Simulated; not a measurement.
# H2K2F8, r2SCAN: a self-consistent calculation at fixed positions

Program: an electronic-structure code (development build), plane waves with its own PAW datasets. The cell is a known structure type with other elements put in, at an estimated volume, with no exact symmetry. It was generated, and needn't be a real material.

## Input

Lengths are in Å, energies in eV and positions fractional. Keys for the starting density, mixing and convergence are left out.

```yaml
crystal:
  lattice:
    - [-0.14452457, 5.56049006, -0.07115152]
    - [5.64207631, -0.14452457, 0.0216179]
    - [2.72919262, 2.7724344, -5.12997777]
  atoms:
    - { symbol: H, position: [0.51547, 0.045998, 0.952443] }
    - { symbol: H, position: [0.993505, 0.546385, 0.004897] }
    - { symbol: K, position: [0.694079, 0.707245, 0.516196] }
    - { symbol: K, position: [0.244747, 0.249653, 0.491104] }
    - { symbol: F, position: [0.51319, 0.015565, 0.251021] }
    - { symbol: F, position: [0.052309, 0.209919, 0.242115] }
    - { symbol: F, position: [0.218232, 0.731257, 0.252979] }
    - { symbol: F, position: [0.705353, 0.539276, 0.291229] }
    - { symbol: F, position: [0.965106, 0.746559, 0.753854] }
    - { symbol: F, position: [0.447904, 0.95063, 0.799491] }
    - { symbol: F, position: [0.233108, 0.405293, 0.823507] }
    - { symbol: F, position: [0.805659, 0.269597, 0.771146] }
kpoints:
  mp_grid: { grid: [4, 4, 4], shift: [0.0, 0.0, 0.0] }
magnetization:
  spin_polarized: false
scf:
  occupations: { method: fermi_dirac }
hamiltonian:
  pseudopotentials: { kind: paw }
  xc: r2scan
basis:
  ecutwfc: 500
```

## Result

- Free energy: -9580.8121 eV per cell, -798.4010 eV per atom (its zero depends on the PAW datasets)
- Energy extrapolated to zero smearing: -9580.4990 eV per cell
- Valence electrons: 76
- k-points at the start of the run: 36
- Spin: not polarised

Electrons near each atom are the smooth valence density's integral over a sphere (radii in Å: H 0.66, K 1.40, F 0.96). The spheres may overlap, only waves up to 11 Å⁻¹ are summed, and the values aren't ionic charges.

| Atom | Electrons |
|---|---|
| H 1 | 0.35 |
| H 2 | 0.27 |
| K 3 | 8.09 |
| K 4 | 7.96 |
| F 5 | 6.47 |
| F 6 | 6.46 |
| F 7 | 6.44 |
| F 8 | 6.59 |
| F 9 | 6.50 |
| F 10 | 6.52 |
| F 11 | 6.47 |
| F 12 | 6.52 |

Long-wave Fourier components of the smooth valence density, as its integral over the cell times exp(-iG·r), in electrons:

| h k l | d, Å | Re | Im |
|---|---|---|---|
| 0 0 1 | 5.104 | -8.47 | -0.27 |
| 0 1 0 | 4.948 | -0.94 | -0.72 |
| 1 0 1 | 4.931 | -0.78 | -0.05 |
| 0 1 1 | 4.920 | 4.15 | -3.22 |
| 1 0 0 | 4.828 | 0.06 | -2.85 |
| 1 -1 0 | 4.062 | -2.07 | 0.26 |
| 1 1 1 | 3.858 | -4.84 | 1.98 |
| 1 -1 1 | 3.215 | -13.8 | 1.02 |
| 1 -1 -1 | 3.143 | -12.2 | 4.74 |
| 1 1 2 | 3.097 | -6.86 | -1.98 |
| 1 1 0 | 3.059 | -14.9 | -7.48 |
| 1 0 2 | 2.934 | -1.37 | -2.61 |
| 0 1 -1 | 2.922 | 1.04 | -1.01 |
| 0 1 2 | 2.904 | -0.66 | -3.60 |

This state isn't known to be the ground state.
